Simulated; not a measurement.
# GeCs2F6, r2SCAN with spin-orbit coupling: a self-consistent calculation at fixed positions

Program: an electronic-structure code (development build), plane waves with its own PAW datasets. The cell is strained, with displaced atoms. It was generated, and needn't be a real material.

## Input

Lengths are in Å, energies in eV and positions fractional. Keys for the starting density, mixing and convergence are left out.

```yaml
crystal:
  lattice:
    - [-0.043345, 4.536332, 4.537715]
    - [4.527524, 0.020459, 4.473912]
    - [4.486776, 4.431781, 0.061206]
  atoms:
    - { symbol: Ge, position: [0.990778, 0.003, 0.014647] }
    - { symbol: Cs, position: [0.251949, 0.234808, 0.250106] }
    - { symbol: Cs, position: [0.707333, 0.774541, 0.755749] }
    - { symbol: F, position: [0.812686, 0.24151, 0.183763] }
    - { symbol: F, position: [0.198694, 0.799358, 0.188938] }
    - { symbol: F, position: [0.166169, 0.814503, 0.79306] }
    - { symbol: F, position: [0.823999, 0.19127, 0.763664] }
    - { symbol: F, position: [0.235084, 0.182766, 0.766973] }
    - { symbol: F, position: [0.84661, 0.797323, 0.169514] }
kpoints:
  mp_grid: { grid: [4, 4, 4], shift: [0.5, 0.0, 0.5] }
magnetization:
  noncollinear: true
  spin_orbit: true
scf:
  occupations: { method: fermi_dirac, width: 0.069 }
hamiltonian:
  pseudopotentials: { kind: paw_fr }
  xc: r2scan
basis:
  ecutwfc: 500
```

## Result

- Free energy: -20512.6818 eV per cell, -2279.1869 eV per atom (its zero depends on the PAW datasets)
- Energy extrapolated to zero smearing: -20512.6818 eV per cell
- Valence electrons: 74
- k-points at the start of the run: 32
- Spin: spinor wavefunctions, with every site's spin moment under 0.01 μB

Electrons near each atom are the smooth valence density's integral over a sphere (radii in Å: Ge 1.40, Cs 1.40, F 0.96). The spheres may overlap, only waves up to 11 Å⁻¹ are summed, and the values aren't ionic charges.

| Atom | Electrons |
|---|---|
| Ge 1 | 15.77 |
| Cs 2 | 6.68 |
| Cs 3 | 6.68 |
| F 4 | 6.73 |
| F 5 | 6.82 |
| F 6 | 6.78 |
| F 7 | 6.74 |
| F 8 | 6.74 |
| F 9 | 6.94 |

Long-wave Fourier components of the smooth valence density, as the integral over the cell of the density times exp(-iG·r), in electrons:

| h k l | d, Å | Re | Im |
|---|---|---|---|
| 1 0 0 | 5.269 | 25.2 | -0.78 |
| 1 1 1 | 5.202 | 21.9 | -0.20 |
| 0 1 0 | 5.169 | 25.0 | -0.40 |
| 0 0 1 | 5.107 | 23.0 | 0.71 |
| 0 1 1 | 4.528 | 14.7 | 5.96 |
| 1 1 0 | 4.474 | 16.3 | -0.64 |
| 1 0 1 | 4.472 | 15.7 | -1.27 |
| 1 -1 0 | 3.212 | 10.0 | -3.12 |
| 2 1 1 | 3.208 | 10.1 | 3.51 |
| 1 0 -1 | 3.183 | 11.1 | 3.93 |
| 1 2 1 | 3.182 | 8.87 | 2.92 |
| 1 1 2 | 3.153 | 7.46 | -1.51 |
| 0 1 -1 | 3.120 | 8.70 | 0.21 |
| 1 -1 -1 | 2.746 | 8.82 | -2.50 |

This state isn't known to be the ground state.
